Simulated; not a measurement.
# C4B4Ce2, r2SCAN: a self-consistent calculation at fixed positions

Program: an electronic-structure code (development build), plane waves with its own PAW datasets. The cell is a known structure type with other elements put in, at an estimated volume. It was generated, and needn't be a real material.

## Input

Lengths are in Å, energies in eV and positions fractional. Keys for the starting density, mixing and convergence are left out.

```yaml
crystal:
  lattice:
    - [5.53377154, 0.0, 0.0]
    - [0.0, 5.53377154, 0.0]
    - [0.0, 0.0, 3.70860862]
  atoms:
    - { symbol: C, position: [0.1626, 0.6626, 0.5] }
    - { symbol: C, position: [0.3374, 0.1626, 0.5] }
    - { symbol: C, position: [0.8374, 0.3374, 0.5] }
    - { symbol: C, position: [0.6626, 0.8374, 0.5] }
    - { symbol: B, position: [0.3622, 0.8622, 0.5] }
    - { symbol: B, position: [0.1378, 0.3622, 0.5] }
    - { symbol: B, position: [0.6378, 0.1378, 0.5] }
    - { symbol: B, position: [0.8622, 0.6378, 0.5] }
    - { symbol: Ce, position: [0.0, 0.0, 0.0] }
    - { symbol: Ce, position: [0.5, 0.5, 0.0] }
kpoints:
  mp_grid: { grid: [3, 3, 5], shift: [0.5, 0.5, 0.0] }
magnetization:
  spin_polarized: false
scf:
  occupations: { method: fermi_dirac }
  lower_state_search: standard
hamiltonian:
  pseudopotentials: { kind: paw }
  xc: r2scan
basis:
  ecutwfc: 500
```

## Result

- Free energy: -14816.8979 eV per cell, -1481.6898 eV per atom (its zero depends on the PAW datasets)
- Energy extrapolated to zero smearing: -14816.7374 eV per cell
- Valence electrons: 52
- k-points at the start of the run: 9
- Spin: not polarised

Electrons near each atom are the smooth valence density's integral over a sphere (radii in Å: C 1.06, B 1.15, Ce 1.40). The spheres may overlap, only waves up to 11 Å⁻¹ are summed, and the values aren't ionic charges.

| Atom | Electrons |
|---|---|
| C 1 | 4.17 |
| C 2 | 4.17 |
| C 3 | 4.17 |
| C 4 | 4.17 |
| B 5 | 3.54 |
| B 6 | 3.54 |
| B 7 | 3.54 |
| B 8 | 3.54 |
| Ce 9 | 9.37 |
| Ce 10 | 9.37 |

Long-wave Fourier components of the smooth valence density, as its integral over the cell times exp(-iG·r), in electrons:

| h k l | d, Å | Re | Im |
|---|---|---|---|
| 1 1 0 | 3.913 | 6.75 | 0.00 |
| 1 -1 0 | 3.913 | 6.75 | 0.00 |
| 0 0 1 | 3.709 | -6.18 | 0.00 |
| 0 2 0 | 2.767 | 2.81 | 0.00 |
| 2 0 0 | 2.767 | 2.81 | 0.00 |
| 1 1 1 | 2.692 | 11.5 | 0.00 |
| 1 1 -1 | 2.692 | 11.5 | 0.00 |
| 1 -1 1 | 2.692 | 11.5 | 0.00 |
| 1 -1 -1 | 2.692 | 11.5 | 0.00 |
| 1 2 0 | 2.475 | -2.91 | 0.00 |
| 1 -2 0 | 2.475 | 2.91 | 0.00 |
| 2 1 0 | 2.475 | 2.91 | 0.00 |
| 2 -1 0 | 2.475 | -2.91 | 0.00 |
| 0 2 1 | 2.218 | 7.87 | 0.00 |

This state isn't known to be the ground state.
